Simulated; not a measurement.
# Sn3NiSr, a composed functional +U: a self-consistent calculation at fixed positions

Program: an electronic-structure code (development build), plane waves with its own PAW datasets. The cell is a slab in vacuum. It was generated, and needn't be a real material.

## Input

Lengths are in Å, energies in eV and positions fractional. Keys for the starting density, mixing and convergence are left out.

```yaml
crystal:
  lattice:
    - [4.570878, 0.0, 0.0]
    - [-2.677434, -6.095685, 0.0]
    - [0.0, 0.0, 20.41130172]
  atoms:
    - { symbol: Sn, position: [0.430156, 0.823495, 0.58356404] }
    - { symbol: Sn, position: [0.830476, 0.635286, 0.48214092] }
    - { symbol: Sn, position: [0.629182, 0.181745, 0.41643596] }
    - { symbol: Ni, position: [0.392643, 0.792986, 0.46026204] }
    - { symbol: Sr, position: [0.057855, 0.167307, 0.53675501] }
kpoints:
  mp_grid: { grid: [4, 3, 1], shift: [0.0, 0.0, 0.0] }
magnetization:
  spin_polarized: true
scf:
  occupations: { method: fermi_dirac }
hamiltonian:
  pseudopotentials: { kind: paw }
  xc: { exchange: { pbe: 0.74, rpbe: 0.26 }, correlation: pbesol }
  hubbard:
    projectors: all-electron-ortho-atomic
    sites: [{ species: Ni, l: d, u_eff: 6.1 }]
efield:
  axis: 3
  dipole_correction: true
basis:
  ecutwfc: 420
```

## Result

- Free energy: -27503.5963 eV per cell, -5500.7193 eV per atom (its zero depends on the PAW datasets)
- Energy extrapolated to zero smearing: -27503.5536 eV per cell
- Valence electrons: 70
- k-points at the start of the run: 7
- Spin: collinear, with every site's spin moment under 0.01 μB

Electrons near each atom are the smooth valence density's integral over a sphere (radii in Å: Sn 1.40, Ni 1.38, Sr 1.40). The spheres may overlap, only waves up to 11 Å⁻¹ are summed, and the values aren't ionic charges.

| Atom | Electrons |
|---|---|
| Sn 1 | 12.22 |
| Sn 2 | 12.25 |
| Sn 3 | 12.15 |
| Ni 4 | 17.75 |
| Sr 5 | 8.05 |

Eigenvalues of the Hubbard occupation matrices (spin up; spin down):

- Ni 4 3d: 0.88 0.90 0.91 0.96 0.97; 0.88 0.90 0.91 0.96 0.97

Long-wave Fourier components of the smooth valence density, as the integral over the cell of the density times exp(-iG·r), in electrons:

| h k l | d, Å | Re | Im |
|---|---|---|---|
| 0 0 1 | 20.411 | -64.4 | -3.76 |
| 0 0 2 | 10.206 | 49.6 | 7.31 |
| 0 0 3 | 6.804 | -30.4 | -10.4 |
| 0 1 0 | 6.096 | 10.8 | 18.4 |
| 0 1 1 | 5.841 | -13.4 | -17.0 |
| 0 1 -1 | 5.841 | -4.86 | -18.7 |
| 0 1 2 | 5.233 | 10.3 | 14.9 |
| 0 1 -2 | 5.233 | -0.98 | 17.9 |
| 0 0 4 | 5.103 | 12.1 | 12.8 |
| 0 1 3 | 4.540 | -1.62 | -12.3 |
| 0 1 -3 | 4.540 | 3.66 | -16.2 |
| 1 -1 0 | 4.365 | -22.4 | 6.53 |
| 1 -1 1 | 4.269 | 14.9 | -1.15 |
| 1 -1 -1 | 4.269 | 24.2 | -10.4 |

This state isn't known to be the ground state.
